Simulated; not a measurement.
# CaMg2Tl2, PBE: a self-consistent calculation at fixed positions

Program: an electronic-structure code (development build), plane waves with its own PAW datasets. The cell is a known structure type with other elements put in, then strained and with its atoms displaced. It was generated, and needn't be a real material.

## Input

Lengths are in Å, energies in eV and positions fractional. Keys for the starting density, mixing and convergence are left out.

```yaml
crystal:
  lattice:
    - [2.286675, 3.969228, 0.045625]
    - [-2.231903, 3.937605, -0.032039]
    - [0.12759, 0.012886, 7.359053]
  atoms:
    - { symbol: Ca, position: [0.007639, 0.978983, 0.003319] }
    - { symbol: Mg, position: [0.345499, 0.323758, 0.634595] }
    - { symbol: Mg, position: [0.663979, 0.6595, 0.345697] }
    - { symbol: Tl, position: [0.345458, 0.305134, 0.244263] }
    - { symbol: Tl, position: [0.693426, 0.658148, 0.737672] }
kpoints:
  mp_grid: { grid: [5, 5, 3], shift: [0.0, 0.0, 0.5] }
magnetization:
  spin_polarized: false
scf:
  occupations: { method: fermi_dirac }
  lower_state_search: "off"
hamiltonian:
  pseudopotentials: { kind: paw }
  xc: pbe
basis:
  ecutwfc: 420
```

## Result

- Free energy: -28552.5093 eV per cell, -5710.5019 eV per atom (its zero depends on the PAW datasets)
- Energy extrapolated to zero smearing: -28552.4438 eV per cell
- Valence electrons: 56
- k-points at the start of the run: 38
- Spin: not polarised

Electrons near each atom are the smooth valence density's integral over a sphere (radii in Å: Ca 1.40, Mg 1.40, Tl 1.40). The spheres may overlap, only waves up to 11 Å⁻¹ are summed, and the values aren't ionic charges.

| Atom | Electrons |
|---|---|
| Ca 1 | 8.43 |
| Mg 2 | 9.02 |
| Mg 3 | 9.04 |
| Tl 4 | 11.51 |
| Tl 5 | 11.47 |

Long-wave Fourier components of the smooth valence density, as its integral over the cell times exp(-iG·r), in electrons:

| h k l | d, Å | Re | Im |
|---|---|---|---|
| 0 0 1 | 7.356 | -3.06 | -0.92 |
| 1 1 0 | 3.953 | -11.0 | 0.48 |
| 1 0 0 | 3.945 | -9.76 | 0.91 |
| 0 1 0 | 3.898 | -8.78 | -0.41 |
| 0 0 2 | 3.678 | -13.9 | -2.63 |
| 1 0 1 | 3.523 | 7.18 | 0.99 |
| 1 1 1 | 3.487 | 13.1 | 0.52 |
| 0 1 -1 | 3.486 | 14.8 | 1.85 |
| 1 1 -1 | 3.478 | 8.33 | 0.89 |
| 1 0 -1 | 3.432 | 15.1 | -2.24 |
| 0 1 1 | 3.405 | 7.07 | -0.02 |
| 1 0 2 | 2.734 | 1.99 | -1.39 |
| 0 1 -2 | 2.714 | 23.0 | -0.04 |
| 1 1 2 | 2.697 | 24.7 | 2.84 |

This state isn't known to be the ground state.
